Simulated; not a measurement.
# Ba2CoN6W, PBE: a self-consistent calculation at fixed positions

Program: an electronic-structure code (development build), plane waves with its own PAW datasets. The cell is a known structure type with other elements put in, then strained and with its atoms displaced. It was generated, and needn't be a real material.

## Input

Lengths are in Å, energies in eV and positions fractional. Keys for the starting density, mixing and convergence are left out.

```yaml
crystal:
  lattice:
    - [-0.111731, 4.200801, 4.259075]
    - [4.018997, -0.072964, 4.220309]
    - [4.000696, 4.143733, -0.054663]
  atoms:
    - { symbol: Ba, position: [0.260085, 0.24206, 0.224727] }
    - { symbol: Ba, position: [0.742778, 0.769056, 0.734883] }
    - { symbol: Co, position: [0.012424, 0.988394, 0.990929] }
    - { symbol: "N", position: [0.745535, 0.275993, 0.222439] }
    - { symbol: "N", position: [0.267251, 0.714766, 0.247046] }
    - { symbol: "N", position: [0.250545, 0.785484, 0.711872] }
    - { symbol: "N", position: [0.724125, 0.234146, 0.733912] }
    - { symbol: "N", position: [0.266304, 0.277569, 0.721107] }
    - { symbol: "N", position: [0.758974, 0.715484, 0.282649] }
    - { symbol: W, position: [0.47854, 0.517925, 0.457749] }
kpoints:
  mp_grid: { grid: [4, 4, 4], shift: [0.0, 0.5, 0.0] }
magnetization:
  spin_polarized: false
scf:
  occupations: { method: fermi_dirac }
  lower_state_search: "off"
hamiltonian:
  pseudopotentials: { kind: paw }
  xc: pbe
basis:
  ecutwfc: 420
```

## Result

- Free energy: -29711.3088 eV per cell, -2971.1309 eV per atom (its zero depends on the PAW datasets)
- Energy extrapolated to zero smearing: -29711.1483 eV per cell
- Valence electrons: 81
- k-points at the start of the run: 32
- Spin: not polarised

Electrons near each atom are the smooth valence density's integral over a sphere (radii in Å: Ba 1.40, Co 1.39, N 1.02, W 1.40). The spheres may overlap, only waves up to 11 Å⁻¹ are summed, and the values aren't ionic charges.

| Atom | Electrons |
|---|---|
| Ba 1 | 7.42 |
| Ba 2 | 7.43 |
| Co 3 | 16.54 |
| N 4 | 4.71 |
| N 5 | 4.96 |
| N 6 | 4.63 |
| N 7 | 4.52 |
| N 8 | 4.71 |
| N 9 | 4.62 |
| W 10 | 13.39 |

Long-wave Fourier components of the smooth valence density, as its integral over the cell times exp(-iG·r), in electrons:

| h k l | d, Å | Re | Im |
|---|---|---|---|
| 1 0 0 | 4.906 | 2.13 | -2.59 |
| 0 1 0 | 4.844 | 3.45 | 2.06 |
| 0 0 1 | 4.814 | 2.75 | -1.93 |
| 1 1 1 | 4.730 | 2.92 | -2.50 |
| 1 1 0 | 4.266 | 21.0 | 1.18 |
| 1 0 1 | 4.207 | 20.2 | 2.53 |
| 0 1 1 | 4.064 | 20.7 | 4.06 |
| 0 1 -1 | 3.002 | 19.1 | -7.13 |
| 2 1 1 | 2.989 | 19.5 | 2.69 |
| 1 0 -1 | 2.976 | 19.6 | -2.00 |
| 1 -1 0 | 2.970 | 19.3 | -1.08 |
| 1 2 1 | 2.910 | 18.5 | 7.13 |
| 1 1 2 | 2.878 | 18.0 | 2.34 |
| 2 1 0 | 2.579 | 5.50 | -2.37 |

This state isn't known to be the ground state.
